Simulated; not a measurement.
# Mn8Er4, PBE: a self-consistent calculation at fixed positions

Program: an electronic-structure code (development build), plane waves with its own PAW datasets. The cell is a known structure type with other elements put in, then strained and with its atoms displaced. It was generated, and needn't be a real material.

## Input

Lengths are in Å, energies in eV and positions fractional. Keys for the starting density, mixing and convergence are left out.

```yaml
crystal:
  lattice:
    - [5.292277, 0.063606, -0.026722]
    - [-2.591054, 4.570561, -0.00483]
    - [-0.04367, -0.034328, 8.735608]
  atoms:
    - { symbol: Mn, position: [0.963756, 0.947861, 0.992315] }
    - { symbol: Mn, position: [0.999536, 0.01118, 0.508997] }
    - { symbol: Er, position: [0.323926, 0.656131, 0.056986] }
    - { symbol: Er, position: [0.670279, 0.354326, 0.574223] }
    - { symbol: Er, position: [0.296854, 0.676235, 0.42971] }
    - { symbol: Er, position: [0.666007, 0.329468, 0.956044] }
    - { symbol: Mn, position: [0.817574, 0.690958, 0.244827] }
    - { symbol: Mn, position: [0.18033, 0.839671, 0.745723] }
    - { symbol: Mn, position: [0.298958, 0.123968, 0.243673] }
    - { symbol: Mn, position: [0.15048, 0.33089, 0.759384] }
    - { symbol: Mn, position: [0.834737, 0.142166, 0.246522] }
    - { symbol: Mn, position: [0.652077, 0.818884, 0.749947] }
kpoints:
  mp_grid: { grid: [4, 4, 2], shift: [0.5, 0.0, 0.0] }
magnetization:
  spin_polarized: false
scf:
  occupations: { method: fermi_dirac }
  lower_state_search: "off"
hamiltonian:
  pseudopotentials: { kind: paw }
  xc: pbe
basis:
  ecutwfc: 420
```

## Result

- Free energy: -79530.5777 eV per cell, -6627.5481 eV per atom (its zero depends on the PAW datasets)
- Energy extrapolated to zero smearing: -79529.3096 eV per cell
- Valence electrons: 208
- k-points at the start of the run: 16
- Spin: not polarised

Electrons near each atom are the smooth valence density's integral over a sphere (radii in Å: Mn 1.40, Er 1.40). The spheres may overlap, only waves up to 11 Å⁻¹ are summed, and the values aren't ionic charges.

| Atom | Electrons |
|---|---|
| Mn 1 | 14.54 |
| Mn 2 | 14.44 |
| Er 3 | 20.12 |
| Er 4 | 20.06 |
| Er 5 | 20.08 |
| Er 6 | 20.11 |
| Mn 7 | 14.58 |
| Mn 8 | 14.49 |
| Mn 9 | 14.48 |
| Mn 10 | 14.44 |
| Mn 11 | 14.53 |
| Mn 12 | 14.48 |

Long-wave Fourier components of the smooth valence density, as its integral over the cell times exp(-iG·r), in electrons:

| h k l | d, Å | Re | Im |
|---|---|---|---|
| 0 0 1 | 8.735 | 3.92 | 0.34 |
| 1 0 0 | 4.635 | 7.40 | -0.10 |
| 0 1 0 | 4.601 | 5.37 | 8.41 |
| 1 -1 0 | 4.540 | 1.81 | -0.89 |
| 0 0 2 | 4.367 | 0.19 | -4.65 |
| 1 0 -1 | 4.116 | -1.09 | 6.13 |
| 0 1 -1 | 4.084 | -5.60 | 6.12 |
| 1 0 1 | 4.073 | -5.98 | 1.62 |
| 0 1 1 | 4.058 | 2.89 | -4.46 |
| 1 -1 -1 | 4.036 | -0.06 | 2.61 |
| 1 -1 1 | 4.021 | 3.69 | 0.52 |
| 1 0 -2 | 3.199 | -15.4 | 0.01 |
| 0 1 -2 | 3.180 | -13.0 | -3.39 |
| 1 0 2 | 3.159 | -2.09 | 5.78 |

This state isn't known to be the ground state.
